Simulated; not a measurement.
# Sm8Al2C6, a composed functional: a self-consistent calculation at fixed positions

Program: an electronic-structure code (development build), plane waves with its own PAW datasets. The cell is a known structure type with other elements put in, then strained and with its atoms displaced. It was generated, and needn't be a real material.

## Input

Lengths are in Å, energies in eV and positions fractional. Keys for the starting density, mixing and convergence are left out.

```yaml
crystal:
  lattice:
    - [1.762239, 2.979595, 0.024422]
    - [-1.740288, 2.966922, -0.010799]
    - [0.272857, 0.060929, 26.935263]
  atoms:
    - { symbol: Sm, position: [0.403877, 0.298192, 0.059781] }
    - { symbol: Sm, position: [0.670261, 0.676309, 0.553627] }
    - { symbol: Sm, position: [0.270154, 0.352228, 0.444767] }
    - { symbol: Sm, position: [0.628111, 0.774723, 0.944598] }
    - { symbol: Sm, position: [0.018967, 0.982525, 0.153537] }
    - { symbol: Sm, position: [0.971272, 0.977854, 0.660391] }
    - { symbol: Sm, position: [0.946504, 0.985839, 0.33507] }
    - { symbol: Sm, position: [0.990876, 0.013446, 0.838686] }
    - { symbol: Al, position: [0.377494, 0.330808, 0.24914] }
    - { symbol: Al, position: [0.646251, 0.700633, 0.752654] }
    - { symbol: C, position: [0.617963, 0.711729, 0.109666] }
    - { symbol: C, position: [0.391927, 0.337254, 0.613164] }
    - { symbol: C, position: [0.678137, 0.645343, 0.389715] }
    - { symbol: C, position: [0.313318, 0.375842, 0.893045] }
    - { symbol: C, position: [0.960423, 0.075414, 0.994417] }
    - { symbol: C, position: [0.007986, 0.96614, 0.499291] }
kpoints:
  mp_grid: { grid: [6, 6, 1], shift: [0.0, 0.5, 0.5] }
magnetization:
  spin_polarized: false
scf:
  occupations: { method: fermi_dirac }
  lower_state_search: "off"
hamiltonian:
  pseudopotentials: { kind: paw }
  xc: { exchange: { b88: 0.37, rpbe: 0.63 }, correlation: lda }
basis:
  ecutwfc: 420
```

## Result

- Free energy: -69273.2412 eV per cell, -4329.5776 eV per atom (its zero depends on the PAW datasets)
- Energy extrapolated to zero smearing: -69271.4830 eV per cell
- Valence electrons: 158
- k-points at the start of the run: 18
- Spin: not polarised

Electrons near each atom are the smooth valence density's integral over a sphere (radii in Å: Sm 1.40, Al 1.40, C 1.06). The spheres may overlap, only waves up to 11 Å⁻¹ are summed, and the values aren't ionic charges.

| Atom | Electrons |
|---|---|
| Sm 1 | 14.06 |
| Sm 2 | 13.94 |
| Sm 3 | 13.97 |
| Sm 4 | 14.05 |
| Sm 5 | 14.12 |
| Sm 6 | 14.03 |
| Sm 7 | 13.95 |
| Sm 8 | 13.93 |
| Al 9 | 1.96 |
| Al 10 | 1.99 |
| C 11 | 4.02 |
| C 12 | 3.84 |
| C 13 | 3.77 |
| C 14 | 3.80 |
| C 15 | 3.71 |
| C 16 | 3.78 |

Long-wave Fourier components of the smooth valence density, as its integral over the cell times exp(-iG·r), in electrons:

| h k l | d, Å | Re | Im |
|---|---|---|---|
| 0 0 1 | 26.931 | 0.83 | -0.24 |
| 0 0 2 | 13.466 | 26.0 | -1.06 |
| 0 0 3 | 8.977 | -0.88 | -1.32 |
| 0 0 4 | 6.733 | -28.0 | -1.85 |
| 0 0 5 | 5.386 | -6.64 | 1.08 |
| 0 0 6 | 4.489 | 17.4 | 7.37 |
| 0 0 7 | 3.847 | 0.17 | 4.58 |
| 0 0 8 | 3.366 | -28.2 | 0.65 |
| 1 0 0 | 3.027 | 13.9 | 4.91 |
| 1 0 1 | 3.015 | -12.1 | -0.61 |
| 0 1 0 | 3.008 | 23.4 | 3.31 |
| 1 0 -1 | 3.002 | -1.25 | -0.90 |
| 0 1 -1 | 2.994 | 13.5 | -3.92 |
| 0 0 9 | 2.992 | 2.20 | 2.54 |

This state isn't known to be the ground state.
